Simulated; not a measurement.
# F12Bi2Ag, a composed functional: a self-consistent calculation at fixed positions

Program: an electronic-structure code (development build), plane waves with its own PAW datasets. The cell is a slab in vacuum. It was generated, and needn't be a real material.

## Input

Lengths are in Å, energies in eV and positions fractional. Keys for the starting density, mixing and convergence are left out.

```yaml
crystal:
  lattice:
    - [5.371772, 0.0, 0.0]
    - [2.694558, 11.310534, 0.0]
    - [0.0, 0.0, 20.4634869]
  atoms:
    - { symbol: F, position: [0.192228, 0.103098, 0.47920213] }
    - { symbol: F, position: [0.525126, 0.652449, 0.48993863] }
    - { symbol: F, position: [0.837437, 0.02221, 0.57763686] }
    - { symbol: F, position: [0.56573, 0.441267, 0.58462602] }
    - { symbol: F, position: [0.424369, 0.893235, 0.55662124] }
    - { symbol: F, position: [0.294337, 0.85547, 0.41537398] }
    - { symbol: F, position: [0.591855, 0.208237, 0.51208057] }
    - { symbol: F, position: [0.131415, 0.549364, 0.46294564] }
    - { symbol: Bi, position: [0.527141, 0.0393, 0.52350936] }
    - { symbol: Bi, position: [0.190856, 0.706036, 0.44650459] }
    - { symbol: F, position: [0.649288, 0.398206, 0.41985445] }
    - { symbol: F, position: [0.073949, 0.345796, 0.55392435] }
    - { symbol: F, position: [0.727067, 0.982707, 0.45343393] }
    - { symbol: F, position: [0.001555, 0.765703, 0.53109304] }
    - { symbol: Ag, position: [0.369805, 0.373517, 0.4860877] }
kpoints:
  mp_grid: { grid: [4, 2, 1], shift: [0.5, 0.0, 0.0] }
magnetization:
  spin_polarized: false
scf:
  occupations: { method: fermi_dirac }
  lower_state_search: "off"
hamiltonian:
  pseudopotentials: { kind: paw }
  xc: { exchange: r2scan, correlation: pbe }
efield:
  axis: 3
  dipole_correction: true
basis:
  ecutwfc: 500
```

## Result

- Free energy: -42124.8663 eV per cell, -2808.3244 eV per atom (its zero depends on the PAW datasets)
- Energy extrapolated to zero smearing: -42124.7292 eV per cell
- Valence electrons: 133
- k-points at the start of the run: 4
- Spin: not polarised

Electrons near each atom are the smooth valence density's integral over a sphere (radii in Å: F 0.96, Bi 1.40, Ag 1.40). The spheres may overlap, only waves up to 11 Å⁻¹ are summed, and the values aren't ionic charges.

| Atom | Electrons |
|---|---|
| F 1 | 6.67 |
| F 2 | 6.73 |
| F 3 | 6.69 |
| F 4 | 6.44 |
| F 5 | 6.65 |
| F 6 | 6.69 |
| F 7 | 6.72 |
| F 8 | 6.76 |
| Bi 9 | 13.30 |
| Bi 10 | 13.05 |
| F 11 | 6.59 |
| F 12 | 6.52 |
| F 13 | 6.83 |
| F 14 | 6.69 |
| Ag 15 | 17.73 |

Long-wave Fourier components of the smooth valence density, as the integral over the cell of the density times exp(-iG·r), in electrons:

| h k l | d, Å | Re | Im |
|---|---|---|---|
| 0 0 1 | 20.463 | -126 | -2.62 |
| 0 1 0 | 11.310 | 1.65 | -1.94 |
| 0 0 2 | 10.232 | 105 | 4.79 |
| 0 1 1 | 9.899 | 4.52 | 6.96 |
| 0 1 -1 | 9.899 | -7.76 | -1.96 |
| 0 1 2 | 7.588 | -9.19 | -12.6 |
| 0 1 -2 | 7.588 | 12.2 | 4.51 |
| 0 0 3 | 6.821 | -76.5 | -6.23 |
| 0 1 3 | 5.841 | 11.4 | 18.1 |
| 0 1 -3 | 5.841 | -13.7 | -5.72 |
| 0 2 0 | 5.655 | 9.76 | 15.9 |
| 0 2 1 | 5.451 | -9.28 | -8.56 |
| 0 2 -1 | 5.451 | -7.64 | -18.3 |
| 1 1 0 | 5.227 | 10.1 | 28.5 |

This state isn't known to be the ground state.
